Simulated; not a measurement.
# S2GdRb, LDA: a self-consistent calculation at fixed positions

Program: an electronic-structure code (development build), plane waves with its own PAW datasets. The cell is a known structure type with other elements put in, then strained and with its atoms displaced. It was generated, and needn't be a real material.

## Input

Lengths are in Å, energies in eV and positions fractional. Keys for the starting density, mixing and convergence are left out.

```yaml
crystal:
  lattice:
    - [4.064341, 0.022199, 0.026339]
    - [-2.012945, 3.554576, -0.009322]
    - [-1.976793, 1.185719, 7.717164]
  atoms:
    - { symbol: S, position: [0.205839, 0.7625, 0.691766] }
    - { symbol: S, position: [0.790519, 0.200258, 0.296097] }
    - { symbol: Gd, position: [0.517144, 0.497703, 0.500686] }
    - { symbol: Rb, position: [0.990408, 0.039064, 0.020357] }
kpoints:
  mp_grid: { grid: [5, 5, 3], shift: [0.0, 0.5, 0.0] }
magnetization:
  spin_polarized: false
scf:
  occupations: { method: fermi_dirac }
  lower_state_search: "off"
hamiltonian:
  pseudopotentials: { kind: paw }
  xc: lda
basis:
  ecutwfc: 420
```

## Result

- Free energy: -14036.9475 eV per cell, -3509.2369 eV per atom (its zero depends on the PAW datasets)
- Energy extrapolated to zero smearing: -14036.5239 eV per cell
- Valence electrons: 39
- k-points at the start of the run: 38
- Spin: not polarised

Electrons near each atom are the smooth valence density's integral over a sphere (radii in Å: S 1.32, Gd 1.40, Rb 1.40). The spheres may overlap, only waves up to 11 Å⁻¹ are summed, and the values aren't ionic charges.

| Atom | Electrons |
|---|---|
| S 1 | 5.29 |
| S 2 | 5.31 |
| Gd 3 | 15.80 |
| Rb 4 | 7.49 |

Long-wave Fourier components of the smooth valence density, as its integral over the cell times exp(-iG·r), in electrons:

| h k l | d, Å | Re | Im |
|---|---|---|---|
| 0 0 1 | 7.729 | -12.0 | -1.05 |
| 0 0 2 | 3.864 | 11.8 | -1.93 |
| 0 1 0 | 3.523 | -5.63 | -1.24 |
| 1 0 0 | 3.513 | -4.93 | 1.61 |
| 1 -1 -1 | 3.470 | -8.03 | 3.56 |
| 0 1 1 | 3.410 | 9.73 | -2.66 |
| 1 0 -1 | 3.381 | 9.76 | -0.13 |
| 1 -1 0 | 3.373 | 10.3 | 0.65 |
| 1 0 1 | 3.042 | 19.3 | -1.23 |
| 0 1 -1 | 3.034 | 19.5 | 0.07 |
| 1 -1 -2 | 2.992 | 19.1 | 0.05 |
| 0 1 2 | 2.829 | -4.52 | -1.47 |
| 1 -1 1 | 2.815 | -2.77 | 1.73 |
| 1 0 -2 | 2.801 | -4.46 | 2.03 |

This state isn't known to be the ground state.
